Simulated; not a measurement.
# PbCa3Pt, r2SCAN: a self-consistent calculation at fixed positions

Program: an electronic-structure code (development build), plane waves with its own PAW datasets. The cell is a known structure type with other elements put in, at an estimated volume. It was generated, and needn't be a real material.

## Input

Lengths are in Å, energies in eV and positions fractional. Keys for the starting density, mixing and convergence are left out.

```yaml
crystal:
  lattice:
    - [5.003358, 0.0, 0.0]
    - [0.0, 5.003358, 0.0]
    - [0.0, 0.0, 5.003358]
  atoms:
    - { symbol: Pb, position: [0.5, 0.5, 0.5] }
    - { symbol: Ca, position: [0.5, 0.0, 0.0] }
    - { symbol: Ca, position: [0.0, 0.5, 0.0] }
    - { symbol: Ca, position: [0.0, 0.0, 0.5] }
    - { symbol: Pt, position: [0.0, 0.0, 0.0] }
kpoints:
  mp_grid: { grid: [4, 4, 4], shift: [0.5, 0.5, 0.5] }
magnetization:
  spin_polarized: false
scf:
  occupations: { method: fermi_dirac }
  lower_state_search: "off"
hamiltonian:
  pseudopotentials: { kind: paw }
  xc: r2scan
basis:
  ecutwfc: 500
```

## Result

- Free energy: -29924.3980 eV per cell, -5984.8796 eV per atom (its zero depends on the PAW datasets)
- Energy extrapolated to zero smearing: -29924.3767 eV per cell
- Valence electrons: 62
- k-points at the start of the run: 4
- Spin: not polarised

Electrons near each atom are the smooth valence density's integral over a sphere (radii in Å: Pb 1.40, Ca 1.40, Pt 1.40). The spheres may overlap, only waves up to 11 Å⁻¹ are summed, and the values aren't ionic charges.

| Atom | Electrons |
|---|---|
| Pb 1 | 12.12 |
| Ca 2 | 8.75 |
| Ca 3 | 8.75 |
| Ca 4 | 8.75 |
| Pt 5 | 17.54 |

Long-wave Fourier components of the smooth valence density, as its integral over the cell times exp(-iG·r), in electrons:

| h k l | d, Å | Re | Im |
|---|---|---|---|
| 0 0 1 | 5.003 | 11.7 | 0.00 |
| 0 1 0 | 5.003 | 11.7 | 0.00 |
| 1 0 0 | 5.003 | 11.7 | 0.00 |
| 0 1 1 | 3.538 | 15.0 | 0.00 |
| 0 1 -1 | 3.538 | 15.0 | 0.00 |
| 1 0 1 | 3.538 | 15.0 | 0.00 |
| 1 0 -1 | 3.538 | 15.0 | 0.00 |
| 1 1 0 | 3.538 | 15.0 | 0.00 |
| 1 -1 0 | 3.538 | 15.0 | 0.00 |
| 1 1 1 | 2.889 | -12.9 | 0.00 |
| 1 1 -1 | 2.889 | -12.9 | 0.00 |
| 1 -1 1 | 2.889 | -12.9 | 0.00 |
| 1 -1 -1 | 2.889 | -12.9 | 0.00 |
| 0 0 2 | 2.502 | 29.2 | 0.00 |

This state isn't known to be the ground state.
